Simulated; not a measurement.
# Ba2CaSePt5, r2SCAN: a self-consistent calculation at fixed positions

Program: an electronic-structure code (development build), plane waves with its own PAW datasets. The cell is a crystal's, with a point defect. It was generated, and needn't be a real material.

## Input

Lengths are in Å, energies in eV and positions fractional. Keys for the starting density, mixing and convergence are left out.

```yaml
crystal:
  lattice:
    - [-0.097449, 4.641611, 4.618866]
    - [4.45475, -0.059352, 4.580769]
    - [4.451947, 4.600709, -0.056548]
  atoms:
    - { symbol: Ba, position: [0.22227, 0.254699, 0.256961] }
    - { symbol: Ba, position: [0.725599, 0.768364, 0.774201] }
    - { symbol: Ca, position: [0.001786, 0.008921, 0.000244] }
    - { symbol: Se, position: [0.50473, 0.486333, 0.514112] }
    - { symbol: Pt, position: [0.709515, 0.278321, 0.276445] }
    - { symbol: Pt, position: [0.287544, 0.733749, 0.257607] }
    - { symbol: Pt, position: [0.283445, 0.743195, 0.705073] }
    - { symbol: Pt, position: [0.729871, 0.285991, 0.722549] }
    - { symbol: Pt, position: [0.724719, 0.75065, 0.258842] }
kpoints:
  mp_grid: { grid: [4, 4, 4], shift: [0.5, 0.5, 0.5] }
magnetization:
  spin_polarized: false
scf:
  occupations: { method: fermi_dirac, width: 0.0553 }
  lower_state_search: "off"
hamiltonian:
  pseudopotentials: { kind: paw }
  xc: r2scan
basis:
  ecutwfc: 500
```

## Result

- Free energy: -81907.9036 eV per cell, -9100.8782 eV per atom (its zero depends on the PAW datasets)
- Energy extrapolated to zero smearing: -81907.8876 eV per cell
- Valence electrons: 136
- k-points at the start of the run: 32
- Spin: not polarised

Electrons near each atom are the smooth valence density's integral over a sphere (radii in Å: Ba 1.40, Ca 1.40, Se 1.40, Pt 1.40). The spheres may overlap, only waves up to 11 Å⁻¹ are summed, and the values aren't ionic charges.

| Atom | Electrons |
|---|---|
| Ba 1 | 7.44 |
| Ba 2 | 7.46 |
| Ca 3 | 9.21 |
| Se 4 | 18.11 |
| Pt 5 | 17.60 |
| Pt 6 | 17.34 |
| Pt 7 | 17.55 |
| Pt 8 | 17.57 |
| Pt 9 | 17.27 |

Long-wave Fourier components of the smooth valence density, as its integral over the cell times exp(-iG·r), in electrons:

| h k l | d, Å | Re | Im |
|---|---|---|---|
| 1 0 0 | 5.372 | -20.6 | 15.7 |
| 0 1 0 | 5.311 | -13.4 | 14.2 |
| 0 0 1 | 5.307 | -15.9 | -14.8 |
| 1 1 1 | 5.220 | -15.6 | 15.2 |
| 1 0 1 | 4.650 | 23.9 | 1.09 |
| 1 1 0 | 4.627 | 51.9 | -7.67 |
| 0 1 1 | 4.500 | 24.5 | 0.99 |
| 0 1 -1 | 3.287 | 14.1 | 1.28 |
| 2 1 1 | 3.273 | 14.7 | 0.32 |
| 1 -1 0 | 3.270 | -7.72 | 0.53 |
| 1 0 -1 | 3.260 | 15.6 | -1.75 |
| 1 1 2 | 3.199 | -8.30 | -3.79 |
| 1 2 1 | 3.193 | 13.5 | -3.21 |
| 2 0 1 | 2.814 | -3.56 | 10.2 |

This state isn't known to be the ground state.
